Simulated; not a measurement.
# Hf4O8, PBE: a self-consistent calculation at fixed positions

Program: an electronic-structure code (development build), plane waves with its own PAW datasets. The cell is strained, with displaced atoms. It was generated, and needn't be a real material.

## Input

Lengths are in Å, energies in eV and positions fractional. Keys for the starting density, mixing and convergence are left out.

```yaml
crystal:
  lattice:
    - [5.096726, 0.005196, -0.234058]
    - [0.005232, 5.001372, -0.002431]
    - [-1.062055, -0.003312, 5.356563]
  atoms:
    - { symbol: Hf, position: [0.267548, 0.051623, 0.207909] }
    - { symbol: Hf, position: [0.746829, 0.541245, 0.288281] }
    - { symbol: Hf, position: [0.705321, 0.96887, 0.779014] }
    - { symbol: Hf, position: [0.265084, 0.449854, 0.714205] }
    - { symbol: O, position: [0.06705, 0.310413, 0.359122] }
    - { symbol: O, position: [0.937917, 0.824981, 0.158454] }
    - { symbol: O, position: [0.921518, 0.692824, 0.67737] }
    - { symbol: O, position: [0.079358, 0.172329, 0.84489] }
    - { symbol: O, position: [0.465592, 0.763234, 0.506023] }
    - { symbol: O, position: [0.530603, 0.252399, 0.002066] }
    - { symbol: O, position: [0.532133, 0.272718, 0.491029] }
    - { symbol: O, position: [0.448035, 0.753335, 0.97748] }
kpoints:
  mp_grid: { grid: [4, 4, 4], shift: [0.0, 0.5, 0.0] }
magnetization:
  spin_polarized: false
scf:
  occupations: { method: fermi_dirac }
  lower_state_search: "off"
hamiltonian:
  pseudopotentials: { kind: paw }
  xc: pbe
basis:
  ecutwfc: 420
```

## Result

- Free energy: -67444.3340 eV per cell, -5620.3612 eV per atom (its zero depends on the PAW datasets)
- Energy extrapolated to zero smearing: -67444.3340 eV per cell
- Valence electrons: 152
- k-points at the start of the run: 32
- Spin: not polarised

Electrons near each atom are the smooth valence density's integral over a sphere (radii in Å: Hf 1.40, O 0.95). The spheres may overlap, only waves up to 11 Å⁻¹ are summed, and the values aren't ionic charges.

| Atom | Electrons |
|---|---|
| Hf 1 | 24.58 |
| Hf 2 | 24.43 |
| Hf 3 | 24.60 |
| Hf 4 | 24.61 |
| O 5 | 5.93 |
| O 6 | 5.87 |
| O 7 | 5.84 |
| O 8 | 5.90 |
| O 9 | 5.82 |
| O 10 | 5.85 |
| O 11 | 5.83 |
| O 12 | 5.79 |

Long-wave Fourier components of the smooth valence density, as its integral over the cell times exp(-iG·r), in electrons:

| h k l | d, Å | Re | Im |
|---|---|---|---|
| 0 0 1 | 5.302 | -0.27 | 1.78 |
| 0 1 0 | 5.001 | 1.09 | -3.69 |
| 1 0 0 | 4.954 | -12.5 | -1.61 |
| 1 0 -1 | 4.149 | -1.72 | 2.49 |
| 0 1 -1 | 3.640 | 22.3 | -1.16 |
| 0 1 1 | 3.637 | 21.0 | 1.10 |
| 1 1 0 | 3.523 | -27.4 | -0.57 |
| 1 -1 0 | 3.516 | 19.6 | -1.36 |
| 1 0 1 | 3.252 | 0.21 | -7.12 |
| 1 1 -1 | 3.196 | 64.5 | 1.22 |
| 1 -1 -1 | 3.190 | 66.6 | 0.52 |
| 1 1 1 | 2.727 | -53.7 | -1.27 |
| 1 -1 1 | 2.726 | -58.3 | -4.25 |
| 0 0 2 | 2.651 | -47.3 | 0.20 |

This state isn't known to be the ground state.
